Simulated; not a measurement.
# BeF4, a composed functional: a self-consistent calculation at fixed positions

Program: an electronic-structure code (development build), plane waves with its own PAW datasets. The system is an isolated atom, molecule or cluster in a periodic box.

## Input

Lengths are in Å, energies in eV and positions fractional. Keys for the starting density, mixing and convergence are left out.

```yaml
crystal:
  lattice:
    - [14.173793, 0.0, 0.0]
    - [0.0, 14.113434, 0.0]
    - [0.0, 0.0, 14.245177]
  atoms:
    - { symbol: Be, position: [0.477425045, 0.496223946, 0.493887743] }
    - { symbol: F, position: [0.441405589, 0.448682159, 0.580519862] }
    - { symbol: F, position: [0.421592778, 0.576604179, 0.464464426] }
    - { symbol: F, position: [0.483286887, 0.423395821, 0.419480138] }
    - { symbol: F, position: [0.578407222, 0.529813921, 0.517559545] }
kpoints:
  mp_grid: { grid: [1, 1, 1], shift: [0.0, 0.0, 0.0] }
magnetization:
  spin_polarized: false
scf:
  occupations: { method: gaussian, width: 0.0799 }
  lower_state_search: "off"
hamiltonian:
  pseudopotentials: { kind: paw }
  xc: { exchange: { pbe: 0.31, rpbe: 0.69 }, correlation: pbe }
basis:
  ecutwfc: 420
```

## Result

- Free energy: -3328.6365 eV per cell, -665.7273 eV per atom (its zero depends on the PAW datasets)
- Energy extrapolated to zero smearing: -3328.5749 eV per cell
- Valence electrons: 30
- k-points at the start of the run: 1
- Spin: not polarised

Electrons near each atom are the smooth valence density's integral over a sphere (radii in Å: Be 1.31, F 0.96). The spheres may overlap, only waves up to 11 Å⁻¹ are summed, and the values aren't ionic charges.

| Atom | Electrons |
|---|---|
| Be 1 | 7.17 |
| F 2 | 6.55 |
| F 3 | 6.58 |
| F 4 | 6.56 |
| F 5 | 6.52 |

Long-wave Fourier components of the smooth valence density, as its integral over the cell times exp(-iG·r), in electrons:

| h k l | d, Å | Re | Im |
|---|---|---|---|
| 0 0 1 | 14.245 | -27.6 | -0.84 |
| 1 0 0 | 14.174 | -27.3 | -3.48 |
| 0 1 0 | 14.113 | -27.5 | -0.95 |
| 1 0 1 | 10.047 | 24.8 | 3.90 |
| 1 0 -1 | 10.047 | 25.3 | 2.01 |
| 0 1 1 | 10.026 | 25.3 | 0.80 |
| 0 1 -1 | 10.026 | 25.2 | -0.11 |
| 1 1 0 | 10.001 | 24.8 | 4.20 |
| 1 -1 0 | 10.001 | 25.2 | 1.58 |
| 1 1 1 | 8.185 | -22.6 | -4.33 |
| 1 1 -1 | 8.185 | -23.0 | -1.94 |
| 1 -1 1 | 8.185 | -22.9 | -1.66 |
| 1 -1 -1 | 8.185 | -23.2 | -1.76 |
| 0 0 2 | 7.123 | 21.1 | 1.54 |

This state isn't known to be the ground state.
